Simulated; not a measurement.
# BiK2NaF6, r2SCAN: a self-consistent calculation at fixed positions

Program: an electronic-structure code (development build), plane waves with its own PAW datasets. The cell is a known structure type with other elements put in, at an estimated volume. It was generated, and needn't be a real material.

## Input

Lengths are in Å, energies in eV and positions fractional. Keys for the starting density, mixing and convergence are left out.

```yaml
crystal:
  lattice:
    - [0.0, 4.407365, 4.407365]
    - [4.407365, 0.0, 4.407365]
    - [4.407365, 4.407365, 0.0]
  atoms:
    - { symbol: Bi, position: [0.0, 0.0, 0.0] }
    - { symbol: K, position: [0.25, 0.25, 0.25] }
    - { symbol: K, position: [0.75, 0.75, 0.75] }
    - { symbol: Na, position: [0.5, 0.5, 0.5] }
    - { symbol: F, position: [0.76, 0.24, 0.24] }
    - { symbol: F, position: [0.24, 0.76, 0.24] }
    - { symbol: F, position: [0.24, 0.76, 0.76] }
    - { symbol: F, position: [0.76, 0.24, 0.76] }
    - { symbol: F, position: [0.24, 0.24, 0.76] }
    - { symbol: F, position: [0.76, 0.76, 0.24] }
kpoints:
  mp_grid: { grid: [4, 4, 4], shift: [0.0, 0.0, 0.0] }
magnetization:
  spin_polarized: false
scf:
  occupations: { method: fermi_dirac }
  lower_state_search: "off"
hamiltonian:
  pseudopotentials: { kind: paw }
  xc: r2scan
basis:
  ecutwfc: 500
```

## Result

- Free energy: -21852.9670 eV per cell, -2185.2967 eV per atom (its zero depends on the PAW datasets)
- Energy extrapolated to zero smearing: -21852.9670 eV per cell
- Valence electrons: 84
- k-points at the start of the run: 8
- Spin: not polarised

Electrons near each atom are the smooth valence density's integral over a sphere (radii in Å: Bi 1.40, K 1.40, Na 1.40, F 0.96). The spheres may overlap, only waves up to 11 Å⁻¹ are summed, and the values aren't ionic charges.

| Atom | Electrons |
|---|---|
| Bi 1 | 13.04 |
| K 2 | 7.79 |
| K 3 | 7.79 |
| Na 4 | 8.43 |
| F 5 | 6.76 |
| F 6 | 6.76 |
| F 7 | 6.76 |
| F 8 | 6.76 |
| F 9 | 6.76 |
| F 10 | 6.76 |

Long-wave Fourier components of the smooth valence density, as its integral over the cell times exp(-iG·r), in electrons:

| h k l | d, Å | Re | Im |
|---|---|---|---|
| 0 0 1 | 5.089 | 6.01 | 0.00 |
| 0 1 0 | 5.089 | 6.01 | 0.00 |
| 1 0 0 | 5.089 | 6.01 | 0.00 |
| 1 1 1 | 5.089 | 6.01 | 0.00 |
| 0 1 1 | 4.407 | 18.0 | 0.00 |
| 1 0 1 | 4.407 | 18.0 | 0.00 |
| 1 1 0 | 4.407 | 18.0 | 0.00 |
| 0 1 -1 | 3.116 | 14.2 | 0.00 |
| 1 0 -1 | 3.116 | 14.2 | 0.00 |
| 1 1 2 | 3.116 | 14.2 | 0.00 |
| 1 2 1 | 3.116 | 14.2 | 0.00 |
| 1 -1 0 | 3.116 | 14.2 | 0.00 |
| 2 1 1 | 3.116 | 14.2 | 0.00 |
| 0 1 2 | 2.658 | -0.05 | 0.00 |

This state isn't known to be the ground state.
